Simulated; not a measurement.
# Br6Ni2Cs2, PBE: a self-consistent calculation at fixed positions

Program: an electronic-structure code (development build), plane waves with its own PAW datasets. The cell is a known structure type with other elements put in, then strained and with its atoms displaced. It was generated, and needn't be a real material.

## Input

Lengths are in Å, energies in eV and positions fractional. Keys for the starting density, mixing and convergence are left out.

```yaml
crystal:
  lattice:
    - [3.772205, 6.702454, 0.030894]
    - [-3.915125, 6.784968, -0.009755]
    - [0.034853, 0.010464, 6.541656]
  atoms:
    - { symbol: Br, position: [0.160799, 0.674772, 0.265113] }
    - { symbol: Br, position: [0.310394, 0.844271, 0.775318] }
    - { symbol: Br, position: [0.166467, 0.158282, 0.276658] }
    - { symbol: Br, position: [0.835044, 0.329358, 0.780921] }
    - { symbol: Br, position: [0.672659, 0.155695, 0.27001] }
    - { symbol: Br, position: [0.846181, 0.834282, 0.769457] }
    - { symbol: Ni, position: [0.987056, 0.006102, 0.988068] }
    - { symbol: Ni, position: [0.997616, 0.994944, 0.497098] }
    - { symbol: Cs, position: [0.327991, 0.339117, 0.754171] }
    - { symbol: Cs, position: [0.667034, 0.661875, 0.250141] }
kpoints:
  mp_grid: { grid: [3, 3, 3], shift: [0.0, 0.0, 0.0] }
magnetization:
  spin_polarized: false
scf:
  occupations: { method: gaussian, width: 0.184 }
  lower_state_search: "off"
hamiltonian:
  pseudopotentials: { kind: paw }
  xc: pbe
basis:
  ecutwfc: 420
```

## Result

- Free energy: -39728.1503 eV per cell, -3972.8150 eV per atom (its zero depends on the PAW datasets)
- Energy extrapolated to zero smearing: -39728.0050 eV per cell
- Valence electrons: 96
- k-points at the start of the run: 14
- Spin: not polarised

Electrons near each atom are the smooth valence density's integral over a sphere (radii in Å: Br 1.40, Ni 1.38, Cs 1.40). The spheres may overlap, only waves up to 11 Å⁻¹ are summed, and the values aren't ionic charges.

| Atom | Electrons |
|---|---|
| Br 1 | 6.01 |
| Br 2 | 6.02 |
| Br 3 | 6.00 |
| Br 4 | 6.02 |
| Br 5 | 6.02 |
| Br 6 | 6.03 |
| Ni 7 | 17.07 |
| Ni 8 | 17.01 |
| Cs 9 | 6.68 |
| Cs 10 | 6.68 |

Long-wave Fourier components of the smooth valence density, as the integral over the cell of the density times exp(-iG·r), in electrons:

| h k l | d, Å | Re | Im |
|---|---|---|---|
| 1 1 0 | 6.742 | 33.8 | 1.82 |
| 0 1 0 | 6.739 | 33.5 | 0.11 |
| 1 0 0 | 6.617 | 34.3 | 1.05 |
| 0 0 1 | 6.541 | 0.63 | 0.84 |
| 0 1 -1 | 4.712 | -2.07 | -0.69 |
| 1 1 1 | 4.703 | -1.31 | 0.23 |
| 1 1 -1 | 4.687 | 2.13 | -2.39 |
| 1 0 1 | 4.677 | 1.79 | 3.78 |
| 0 1 1 | 4.676 | 1.21 | 0.49 |
| 1 0 -1 | 4.627 | -1.76 | 0.36 |
| 1 2 0 | 3.917 | 30.4 | 1.83 |
| 2 1 0 | 3.845 | 30.3 | 2.72 |
| 1 -1 0 | 3.843 | 30.2 | 0.54 |
| 2 2 0 | 3.371 | 13.7 | 2.27 |

This state isn't known to be the ground state. Spin polarisation was switched off, and a magnetic state may lie much lower.
